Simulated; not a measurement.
# H3LiEu, B3LYP: a self-consistent calculation at fixed positions

Program: an electronic-structure code (development build), plane waves with its own PAW datasets. The cell is strained, with displaced atoms. It was generated, and needn't be a real material.

## Input

Lengths are in Å, energies in eV and positions fractional. Keys for the starting density, mixing and convergence are left out.

```yaml
crystal:
  lattice:
    - [3.805131, -0.039884, -0.02195]
    - [-0.039884, 3.928019, -0.008811]
    - [-0.02195, -0.008811, 3.762475]
  atoms:
    - { symbol: H, position: [0.494239, 0.009369, 0.001009] }
    - { symbol: H, position: [0.002668, 0.499287, 0.987168] }
    - { symbol: H, position: [0.006881, 0.998616, 0.513842] }
    - { symbol: Li, position: [0.995849, 0.995029, 0.988495] }
    - { symbol: Eu, position: [0.506501, 0.504895, 0.496164], spin: 7.0 }
kpoints:
  mp_grid: { grid: [3, 3, 3], shift: [0, 0, 0] }
magnetization:
  spin_polarized: true
scf:
  occupations: { method: gaussian, width: 0.0178 }
hamiltonian:
  pseudopotentials: { kind: paw }
  xc: b3lyp
basis:
  ecutwfc: 420
```

## Result

The hybrid ran on the mesh above. Its free energy and density were then corrected to a 5×5×5 mesh, by adding the change that a BLYP run showed between the two meshes.

- Free energy: -9036.7176 eV per cell, -1807.3435 eV per atom (its zero depends on the PAW datasets)
- Valence electrons: 23
- k-points at the start of the run: 14
- Spin: collinear
- Total spin moment of the cell: about 7.0 μB

Electrons near each atom are the smooth valence density's integral over a sphere (radii in Å: H 0.66, Li 1.40, Eu 1.40). The spheres may overlap, only waves up to 11 Å⁻¹ are summed, and the values aren't ionic charges. The spin moments are the program's own, from other spheres that don't overlap.

| Atom | Electrons | Spin moment, μB |
|---|---|---|
| H 1 | 0.67 | -0.02 |
| H 2 | 0.67 | -0.02 |
| H 3 | 0.67 | -0.02 |
| Li 4 | 3.06 | 0.00 |
| Eu 5 | 14.80 | 6.81 |

Long-wave Fourier components of the smooth valence density, as its integral over the cell times exp(-iG·r), in electrons:

| h k l | d, Å | Re | Im |
|---|---|---|---|
| 0 1 0 | 3.927 | -8.76 | 0.39 |
| 1 0 0 | 3.804 | -8.58 | 0.45 |
| 0 0 1 | 3.762 | -8.53 | 0.03 |
| 1 -1 0 | 2.761 | 10.2 | -0.20 |
| 0 1 -1 | 2.723 | 10.0 | -0.62 |
| 0 1 1 | 2.710 | 9.99 | 0.07 |
| 1 1 0 | 2.705 | 9.95 | -0.53 |
| 1 0 -1 | 2.691 | 9.90 | -0.80 |
| 1 0 1 | 2.660 | 9.81 | 0.15 |
| 1 -1 -1 | 2.232 | -7.39 | 0.10 |
| 1 -1 1 | 2.221 | -7.33 | 0.00 |
| 1 1 -1 | 2.208 | -7.23 | 0.69 |
| 1 1 1 | 2.184 | -7.13 | 0.58 |
| 0 2 0 | 1.964 | 8.82 | -0.31 |

This state isn't known to be the ground state.
